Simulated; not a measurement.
# P2Se2U2, r2SCAN +U: a self-consistent calculation at fixed positions

Program: an electronic-structure code (development build), plane waves with its own PAW datasets. The cell matches entry 9008342 of the Crystallography Open Database, at 1.035 times its volume per atom.

## Input

Lengths are in Å, energies in eV and positions fractional. Keys for the starting density, mixing and convergence are left out.

```yaml
crystal:
  lattice:
    - [3.996812, 0.0, 0.0]
    - [0.0, 3.996812, 0.0]
    - [0.0, 0.0, 8.279905]
  atoms:
    - { symbol: P, position: [0.0, 0.0, 0.0], spin: 0.0 }
    - { symbol: P, position: [0.5, 0.5, 0.0], spin: 0.0 }
    - { symbol: Se, position: [0.5, 0.0, 0.6435], spin: 0.0 }
    - { symbol: Se, position: [0.0, 0.5, 0.3565], spin: 0.0 }
    - { symbol: U, position: [0.5, 0.0, 0.261], spin: 2.0 }
    - { symbol: U, position: [0.0, 0.5, 0.739], spin: 2.0 }
kpoints:
  mp_grid: { grid: [5, 5, 2], shift: [0.0, 0.0, 0.0] }
magnetization:
  spin_polarized: true
scf:
  occupations: { method: cold, width: 0.2212 }
hamiltonian:
  pseudopotentials: { kind: paw }
  xc: r2scan
  hubbard:
    projectors: all-electron-ortho-atomic
    sites: [{ species: U, l: f, u_eff: 4.86 }]
    double_counting: amf
basis:
  ecutwfc: 500
```

## Result

- Free energy: -40687.5268 eV per cell, -6781.2545 eV per atom (its zero depends on the PAW datasets)
- Energy extrapolated to zero smearing: -40687.5284 eV per cell
- Valence electrons: 70
- k-points at the start of the run: 26 (the crystal's symmetry wasn't imposed)
- Spin: collinear
- Total spin moment of the cell: about 1.7 μB

Electrons near each atom are the smooth valence density's integral over a sphere (radii in Å: P 1.39, Se 1.40, U 1.40). The spheres may overlap, only waves up to 11 Å⁻¹ are summed, and the values aren't ionic charges. The spin moments are the program's own, from other spheres that don't overlap.

| Atom | Electrons | Spin moment, μB |
|---|---|---|
| P 1 | 4.38 | -0.04 |
| P 2 | 4.38 | -0.04 |
| Se 3 | 15.23 | -0.02 |
| Se 4 | 15.23 | -0.02 |
| U 5 | 10.98 | 0.84 |
| U 6 | 10.98 | 0.84 |

Long-wave Fourier components of the smooth valence density, as the integral over the cell of the density times exp(-iG·r), in electrons:

| h k l | d, Å | Re | Im |
|---|---|---|---|
| 0 0 1 | 8.280 | -11.7 | 0.00 |
| 0 0 2 | 4.140 | -16.7 | 0.00 |
| 0 1 1 | 3.599 | 0.00 | 4.74 |
| 0 1 -1 | 3.599 | 0.00 | -4.74 |
| 1 0 1 | 3.599 | 0.00 | -4.73 |
| 1 0 -1 | 3.599 | 0.00 | 4.72 |
| 0 1 2 | 2.875 | 0.00 | -19.3 |
| 0 1 -2 | 2.875 | 0.00 | 19.3 |
| 1 0 2 | 2.875 | 0.00 | 19.3 |
| 1 0 -2 | 2.875 | 0.00 | -19.3 |
| 1 1 0 | 2.826 | -28.1 | 0.00 |
| 1 -1 0 | 2.826 | -28.1 | 0.00 |
| 0 0 3 | 2.760 | 23.2 | 0.00 |
| 1 1 1 | 2.675 | 15.8 | 0.00 |

This state isn't known to be the ground state. An open f shell has many self-consistent states, and a run often ends in a higher one.
